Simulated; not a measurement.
# La2Au6, PBE: a self-consistent calculation at fixed positions

Program: an electronic-structure code (development build), plane waves with its own PAW datasets. The cell is a known structure type with other elements put in, at an estimated volume. It was generated, and needn't be a real material.

## Input

Lengths are in Å, energies in eV and positions fractional. Keys for the starting density, mixing and convergence are left out.

```yaml
crystal:
  lattice:
    - [6.444476, 0.0, 0.0]
    - [0.0, 5.002856, 0.0]
    - [0.0, 0.0, 5.105613]
  atoms:
    - { symbol: La, position: [0.0, 0.0, 0.655] }
    - { symbol: La, position: [0.5, 0.5, 0.345] }
    - { symbol: Au, position: [0.0, 0.5, 0.345] }
    - { symbol: Au, position: [0.5, 0.0, 0.655] }
    - { symbol: Au, position: [0.25, 0.0, 0.155] }
    - { symbol: Au, position: [0.75, 0.0, 0.155] }
    - { symbol: Au, position: [0.75, 0.5, 0.845] }
    - { symbol: Au, position: [0.25, 0.5, 0.845] }
kpoints:
  mp_grid: { grid: [3, 4, 4], shift: [0.0, 0.5, 0.5] }
magnetization:
  spin_polarized: false
scf:
  occupations: { method: fermi_dirac }
  lower_state_search: "off"
hamiltonian:
  pseudopotentials: { kind: paw }
  xc: pbe
basis:
  ecutwfc: 420
```

## Result

- Free energy: -91401.0624 eV per cell, -11425.1328 eV per atom (its zero depends on the PAW datasets)
- Energy extrapolated to zero smearing: -91401.0294 eV per cell
- Valence electrons: 136
- k-points at the start of the run: 8
- Spin: not polarised

Electrons near each atom are the smooth valence density's integral over a sphere (radii in Å: La 1.40, Au 1.40). The spheres may overlap, only waves up to 11 Å⁻¹ are summed, and the values aren't ionic charges.

| Atom | Electrons |
|---|---|
| La 1 | 8.34 |
| La 2 | 8.34 |
| Au 3 | 17.87 |
| Au 4 | 17.87 |
| Au 5 | 17.89 |
| Au 6 | 17.89 |
| Au 7 | 17.89 |
| Au 8 | 17.89 |

Long-wave Fourier components of the smooth valence density, as its integral over the cell times exp(-iG·r), in electrons:

| h k l | d, Å | Re | Im |
|---|---|---|---|
| 0 0 1 | 5.106 | 9.47 | 0.00 |
| 1 0 1 | 4.002 | 0.00 | -13.8 |
| 1 0 -1 | 4.002 | 0.00 | 13.8 |
| 1 1 0 | 3.952 | -16.6 | 0.00 |
| 1 -1 0 | 3.952 | -16.6 | 0.00 |
| 0 1 1 | 3.573 | 0.00 | -13.7 |
| 0 1 -1 | 3.573 | 0.00 | 13.7 |
| 2 0 0 | 3.222 | -15.8 | 0.00 |
| 1 1 1 | 3.125 | 8.89 | 0.00 |
| 1 1 -1 | 3.125 | 8.89 | 0.00 |
| 1 -1 1 | 3.125 | 8.89 | 0.00 |
| 1 -1 -1 | 3.125 | 8.89 | 0.00 |
| 2 0 1 | 2.725 | -39.8 | 0.00 |
| 2 0 -1 | 2.725 | -39.8 | 0.00 |

This state isn't known to be the ground state.
